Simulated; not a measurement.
# Zr2Cd, r2SCAN: a self-consistent calculation at fixed positions

Program: an electronic-structure code (development build), plane waves with its own PAW datasets. The cell is a known structure type with other elements put in, at an estimated volume. It was generated, and needn't be a real material.

## Input

Lengths are in Å, energies in eV and positions fractional. Keys for the starting density, mixing and convergence are left out.

```yaml
crystal:
  lattice:
    - [0.0, 3.325255, 0.0]
    - [3.325255, 0.0, 0.0]
    - [1.662627, 1.662627, -6.147635]
  atoms:
    - { symbol: Zr, position: [0.33, 0.33, 0.34] }
    - { symbol: Zr, position: [0.67, 0.67, 0.66] }
    - { symbol: Cd, position: [0.0, 0.0, 0.0] }
kpoints:
  mp_grid: { grid: [6, 6, 3], shift: [0.0, 0.0, 0.5] }
magnetization:
  spin_polarized: false
scf:
  occupations: { method: fermi_dirac }
  lower_state_search: "off"
hamiltonian:
  pseudopotentials: { kind: paw }
  xc: r2scan
basis:
  ecutwfc: 500
```

## Result

- Free energy: -16658.5978 eV per cell, -5552.8659 eV per atom (its zero depends on the PAW datasets)
- Energy extrapolated to zero smearing: -16658.5587 eV per cell
- Valence electrons: 44
- k-points at the start of the run: 34
- Spin: not polarised

Electrons near each atom are the smooth valence density's integral over a sphere (radii in Å: Zr 1.40, Cd 1.40). The spheres may overlap, only waves up to 11 Å⁻¹ are summed, and the values aren't ionic charges.

| Atom | Electrons |
|---|---|
| Zr 1 | 9.96 |
| Zr 2 | 9.96 |
| Cd 3 | 18.87 |

Long-wave Fourier components of the smooth valence density, as its integral over the cell times exp(-iG·r), in electrons:

| h k l | d, Å | Re | Im |
|---|---|---|---|
| 0 0 1 | 6.148 | 7.33 | 0.00 |
| 0 1 0 | 3.210 | 8.04 | 0.00 |
| 1 0 0 | 3.210 | 8.04 | 0.00 |
| 0 1 1 | 3.210 | 8.04 | 0.00 |
| 1 0 1 | 3.210 | 8.04 | 0.00 |
| 0 0 2 | 3.074 | 8.73 | 0.00 |
| 0 1 2 | 2.582 | 21.6 | 0.00 |
| 0 1 -1 | 2.582 | 21.6 | 0.00 |
| 1 0 2 | 2.582 | 21.6 | 0.00 |
| 1 0 -1 | 2.582 | 21.6 | 0.00 |
| 1 1 1 | 2.351 | 19.3 | 0.00 |
| 1 -1 0 | 2.351 | 19.4 | 0.00 |
| 1 1 0 | 2.196 | 6.29 | 0.00 |
| 1 1 2 | 2.196 | 6.29 | 0.00 |

This state isn't known to be the ground state.
